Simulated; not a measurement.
# Sb2CaZn2, r2SCAN: a self-consistent calculation at fixed positions

Program: an electronic-structure code (development build), plane waves with its own PAW datasets. The cell is a known structure type with other elements put in, then strained and with its atoms displaced. It was generated, and needn't be a real material.

## Input

Lengths are in Å, energies in eV and positions fractional. Keys for the starting density, mixing and convergence are left out.

```yaml
crystal:
  lattice:
    - [4.388176, -0.029062, -0.027642]
    - [-2.219257, 3.85857, 0.016359]
    - [-0.046557, 0.004936, 7.416116]
  atoms:
    - { symbol: Sb, position: [0.369165, 0.627896, 0.264089] }
    - { symbol: Sb, position: [0.688921, 0.35749, 0.741778] }
    - { symbol: Ca, position: [0.993056, 0.988233, 0.042251] }
    - { symbol: Zn, position: [0.307687, 0.644666, 0.623644] }
    - { symbol: Zn, position: [0.664095, 0.330764, 0.39931] }
kpoints:
  mp_grid: { grid: [5, 5, 3], shift: [0.5, 0.0, 0.5] }
magnetization:
  spin_polarized: false
scf:
  occupations: { method: fermi_dirac, width: 0.0906 }
  lower_state_search: "off"
hamiltonian:
  pseudopotentials: { kind: paw }
  xc: r2scan
basis:
  ecutwfc: 500
```

## Result

- Free energy: -21473.5144 eV per cell, -4294.7029 eV per atom (its zero depends on the PAW datasets)
- Energy extrapolated to zero smearing: -21473.5137 eV per cell
- Valence electrons: 64
- k-points at the start of the run: 38
- Spin: not polarised

Electrons near each atom are the smooth valence density's integral over a sphere (radii in Å: Sb 1.40, Ca 1.40, Zn 1.40). The spheres may overlap, only waves up to 11 Å⁻¹ are summed, and the values aren't ionic charges.

| Atom | Electrons |
|---|---|
| Sb 1 | 13.39 |
| Sb 2 | 13.32 |
| Ca 3 | 8.42 |
| Zn 4 | 11.27 |
| Zn 5 | 11.31 |

Long-wave Fourier components of the smooth valence density, as its integral over the cell times exp(-iG·r), in electrons:

| h k l | d, Å | Re | Im |
|---|---|---|---|
| 0 0 1 | 7.416 | -10.4 | -1.02 |
| 0 1 0 | 3.844 | -17.9 | -0.94 |
| 1 -1 0 | 3.832 | -8.81 | 1.10 |
| 1 0 0 | 3.789 | -12.8 | 1.63 |
| 0 0 2 | 3.708 | -12.2 | -3.02 |
| 1 -1 -1 | 3.421 | 4.72 | 6.79 |
| 0 1 1 | 3.414 | 19.5 | -0.73 |
| 0 1 -1 | 3.411 | 9.01 | 3.73 |
| 1 -1 1 | 3.389 | 21.4 | -6.28 |
| 1 0 -1 | 3.388 | 18.4 | -1.69 |
| 1 0 1 | 3.360 | 6.85 | 2.07 |
| 1 -1 -2 | 2.680 | -3.63 | -1.13 |
| 0 1 2 | 2.670 | 24.9 | -2.93 |
| 0 1 -2 | 2.667 | 2.26 | 0.71 |

This state isn't known to be the ground state.
